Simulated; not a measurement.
# Pd3Tl3Y3, r2SCAN: a self-consistent calculation at fixed positions

Program: an electronic-structure code (development build), plane waves with its own PAW datasets. The cell matches entry 1523613 of the Crystallography Open Database, at 1.015 times its volume per atom.

## Input

Lengths are in Å, energies in eV and positions fractional. Keys for the starting density, mixing and convergence are left out.

```yaml
crystal:
  lattice:
    - [7.7872761, 0.0, 0.0]
    - [-3.89363805, 6.74397407, 0.0]
    - [0.0, 0.0, 3.77001454]
  atoms:
    - { symbol: Pd, position: [0.0, 0.0, 0.5] }
    - { symbol: Tl, position: [0.245, 0.0, 0.0] }
    - { symbol: Tl, position: [0.755, 0.755, 0.0] }
    - { symbol: Tl, position: [0.0, 0.245, 0.0] }
    - { symbol: Pd, position: [0.3333, 0.6667, 0.0] }
    - { symbol: Pd, position: [0.6667, 0.3333, 0.0] }
    - { symbol: "Y", position: [0.585, 0.0, 0.5] }
    - { symbol: "Y", position: [0.415, 0.415, 0.5] }
    - { symbol: "Y", position: [0.0, 0.585, 0.5] }
kpoints:
  mp_grid: { grid: [3, 3, 5], shift: [0.0, 0.0, 0.0] }
magnetization:
  spin_polarized: false
scf:
  occupations: { method: fermi_dirac }
hamiltonian:
  pseudopotentials: { kind: paw }
  xc: r2scan
basis:
  ecutwfc: 500
```

## Result

- Free energy: -66918.4534 eV per cell, -7435.3837 eV per atom (its zero depends on the PAW datasets)
- Energy extrapolated to zero smearing: -66918.3415 eV per cell
- Valence electrons: 126
- k-points at the start of the run: 12
- Spin: not polarised

Electrons near each atom are the smooth valence density's integral over a sphere (radii in Å: Pd 1.40, Tl 1.40, Y 1.40). The spheres may overlap, only waves up to 11 Å⁻¹ are summed, and the values aren't ionic charges.

| Atom | Electrons |
|---|---|
| Pd 1 | 17.57 |
| Tl 2 | 11.49 |
| Tl 3 | 11.49 |
| Tl 4 | 11.49 |
| Pd 5 | 17.36 |
| Pd 6 | 17.36 |
| Y 7 | 8.79 |
| Y 8 | 8.79 |
| Y 9 | 8.79 |

Long-wave Fourier components of the smooth valence density, as its integral over the cell times exp(-iG·r), in electrons:

| h k l | d, Å | Re | Im |
|---|---|---|---|
| 1 -1 0 | 6.744 | 5.37 | 0.00 |
| 0 1 0 | 6.744 | 5.39 | 0.00 |
| 1 0 0 | 6.744 | 5.39 | 0.00 |
| 1 -2 0 | 3.894 | 24.9 | -4.28 |
| 2 -1 0 | 3.894 | 24.9 | 4.28 |
| 1 1 0 | 3.894 | 24.9 | -4.28 |
| 0 0 1 | 3.770 | 19.8 | 0.00 |
| 2 -2 0 | 3.372 | 3.77 | 0.00 |
| 0 2 0 | 3.372 | 3.74 | 0.00 |
| 2 0 0 | 3.372 | 3.74 | 0.00 |
| 1 -1 1 | 3.291 | -12.9 | 0.00 |
| 1 -1 -1 | 3.291 | -12.9 | 0.00 |
| 0 1 1 | 3.291 | -12.9 | 0.00 |
| 0 1 -1 | 3.291 | -12.9 | 0.00 |

This state isn't known to be the ground state.
